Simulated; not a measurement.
# C3SOH8, a composed functional: a self-consistent calculation at fixed positions

Program: an electronic-structure code (development build), plane waves with its own PAW datasets. The system is an isolated atom, molecule or cluster in a periodic box.

## Input

Lengths are in Å, energies in eV and positions fractional. Keys for the starting density, mixing and convergence are left out.

```yaml
crystal:
  lattice:
    - [13.849151, 0.0, 0.0]
    - [0.0, 14.701831, 0.0]
    - [0.0, 0.0, 13.701141]
  atoms:
    - { symbol: C, position: [0.462972633, 0.470666986, 0.571416623] }
    - { symbol: S, position: [0.462561764, 0.347905183, 0.550343091] }
    - { symbol: C, position: [0.435066664, 0.52196195, 0.480630726] }
    - { symbol: O, position: [0.508225368, 0.512351787, 0.4084099] }
    - { symbol: C, position: [0.575163287, 0.583773529, 0.430247307] }
    - { symbol: H, position: [0.532737882, 0.492637136, 0.59795912] }
    - { symbol: H, position: [0.415920745, 0.487372536, 0.62668488] }
    - { symbol: H, position: [0.396879199, 0.347998456, 0.475272186] }
    - { symbol: H, position: [0.422532189, 0.588530343, 0.497815035] }
    - { symbol: H, position: [0.369325393, 0.491271656, 0.451422257] }
    - { symbol: H, position: [0.630674607, 0.582931184, 0.37331512] }
    - { symbol: H, position: [0.543089343, 0.652094817, 0.423661944] }
    - { symbol: H, position: [0.610775393, 0.570758719, 0.499573886] }
kpoints:
  mp_grid: { grid: [1, 1, 1], shift: [0.0, 0.0, 0.0] }
magnetization:
  spin_polarized: false
scf:
  occupations: { method: cold, width: 0.0127 }
  lower_state_search: "off"
hamiltonian:
  pseudopotentials: { kind: paw }
  xc: { exchange: { pbe: 0.79, b88: 0.21 }, correlation: lyp }
basis:
  ecutwfc: 420
```

## Result

- Free energy: -2352.3002 eV per cell, -180.9462 eV per atom (its zero depends on the PAW datasets)
- Energy extrapolated to zero smearing: -2352.3002 eV per cell
- Valence electrons: 32
- k-points at the start of the run: 1
- Spin: not polarised

Electrons near each atom are the smooth valence density's integral over a sphere (radii in Å: C 1.06, S 1.32, O 0.95, H 0.66). The spheres may overlap, only waves up to 11 Å⁻¹ are summed, and the values aren't ionic charges.

| Atom | Electrons |
|---|---|
| C 1 | 4.64 |
| S 2 | 5.59 |
| C 3 | 4.90 |
| O 4 | 5.94 |
| C 5 | 4.72 |
| H 6 | 0.89 |
| H 7 | 0.97 |
| H 8 | 0.74 |
| H 9 | 0.99 |
| H 10 | 0.89 |
| H 11 | 0.88 |
| H 12 | 0.87 |
| H 13 | 0.89 |

Long-wave Fourier components of the smooth valence density, as its integral over the cell times exp(-iG·r), in electrons:

| h k l | d, Å | Re | Im |
|---|---|---|---|
| 0 1 0 | 14.702 | -26.9 | -1.42 |
| 1 0 0 | 13.849 | -28.9 | -2.13 |
| 0 0 1 | 13.701 | -28.2 | -2.24 |
| 1 1 0 | 10.081 | 21.3 | 3.21 |
| 1 -1 0 | 10.081 | 27.3 | 0.13 |
| 0 1 1 | 10.023 | 27.1 | 3.91 |
| 0 1 -1 | 10.023 | 20.1 | -1.08 |
| 1 0 1 | 9.740 | 27.5 | 4.06 |
| 1 0 -1 | 9.740 | 23.3 | 0.28 |
| 1 1 1 | 8.120 | -23.5 | -5.09 |
| 1 1 -1 | 8.120 | -13.8 | -1.33 |
| 1 -1 1 | 8.120 | -22.4 | -2.67 |
| 1 -1 -1 | 8.120 | -25.4 | 2.23 |
| 0 2 0 | 7.351 | 16.1 | -0.67 |

This state isn't known to be the ground state.
